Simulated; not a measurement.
# Mg4Sb4Yb2, r2SCAN: a self-consistent calculation at fixed positions

Program: an electronic-structure code (development build), plane waves with its own PAW datasets. The cell is a known structure type with other elements put in, at an estimated volume. It was generated, and needn't be a real material.

## Input

Lengths are in Å, energies in eV and positions fractional. Keys for the starting density, mixing and convergence are left out.

```yaml
crystal:
  lattice:
    - [9.23376093, 0.0, 0.0]
    - [-2.30844023, 3.9983367, 0.0]
    - [0.0, 0.0, 7.69152637]
  atoms:
    - { symbol: Mg, position: [0.16665, 0.6667, 0.6286] }
    - { symbol: Mg, position: [0.66665, 0.6667, 0.6286] }
    - { symbol: Mg, position: [0.33335, 0.3333, 0.3714] }
    - { symbol: Mg, position: [0.83335, 0.3333, 0.3714] }
    - { symbol: Sb, position: [0.16665, 0.6667, 0.2571] }
    - { symbol: Sb, position: [0.66665, 0.6667, 0.2571] }
    - { symbol: Sb, position: [0.33335, 0.3333, 0.7429] }
    - { symbol: Sb, position: [0.83335, 0.3333, 0.7429] }
    - { symbol: Yb, position: [0.0, 0.0, 0.0] }
    - { symbol: Yb, position: [0.5, 0.0, 0.0] }
kpoints:
  mp_grid: { grid: [3, 5, 3], shift: [0.5, 0.0, 0.5] }
magnetization:
  spin_polarized: false
scf:
  occupations: { method: gaussian, width: 0.0272 }
hamiltonian:
  pseudopotentials: { kind: paw }
  xc: r2scan
basis:
  ecutwfc: 500
```

## Result

- Free energy: -61322.1453 eV per cell, -6132.2145 eV per atom (its zero depends on the PAW datasets)
- Energy extrapolated to zero smearing: -61322.1453 eV per cell
- Valence electrons: 148
- k-points at the start of the run: 23
- Spin: not polarised

Electrons near each atom are the smooth valence density's integral over a sphere (radii in Å: Mg 1.40, Sb 1.40, Yb 1.40). The spheres may overlap, only waves up to 11 Å⁻¹ are summed, and the values aren't ionic charges.

| Atom | Electrons |
|---|---|
| Mg 1 | 8.92 |
| Mg 2 | 8.92 |
| Mg 3 | 8.92 |
| Mg 4 | 8.92 |
| Sb 5 | 13.32 |
| Sb 6 | 13.32 |
| Sb 7 | 13.32 |
| Sb 8 | 13.32 |
| Yb 9 | 21.96 |
| Yb 10 | 21.96 |

Long-wave Fourier components of the smooth valence density, as its integral over the cell times exp(-iG·r), in electrons:

| h k l | d, Å | Re | Im |
|---|---|---|---|
| 0 0 1 | 7.691 | 16.5 | 0.00 |
| 0 1 0 | 3.998 | 0.03 | 0.00 |
| 2 0 0 | 3.998 | 0.04 | 0.00 |
| 0 0 2 | 3.846 | -6.99 | 0.00 |
| 0 1 1 | 3.548 | 63.6 | 0.00 |
| 0 1 -1 | 3.548 | 31.0 | 0.00 |
| 2 0 1 | 3.548 | 31.0 | 0.00 |
| 2 0 -1 | 3.548 | 63.6 | 0.00 |
| 2 -1 1 | 3.548 | 63.6 | 0.00 |
| 2 -1 -1 | 3.548 | 31.0 | 0.00 |
| 0 1 2 | 2.772 | 69.6 | 0.00 |
| 0 1 -2 | 2.772 | 27.6 | 0.00 |
| 2 0 2 | 2.772 | 27.6 | 0.00 |
| 2 0 -2 | 2.772 | 69.6 | 0.00 |

This state isn't known to be the ground state.
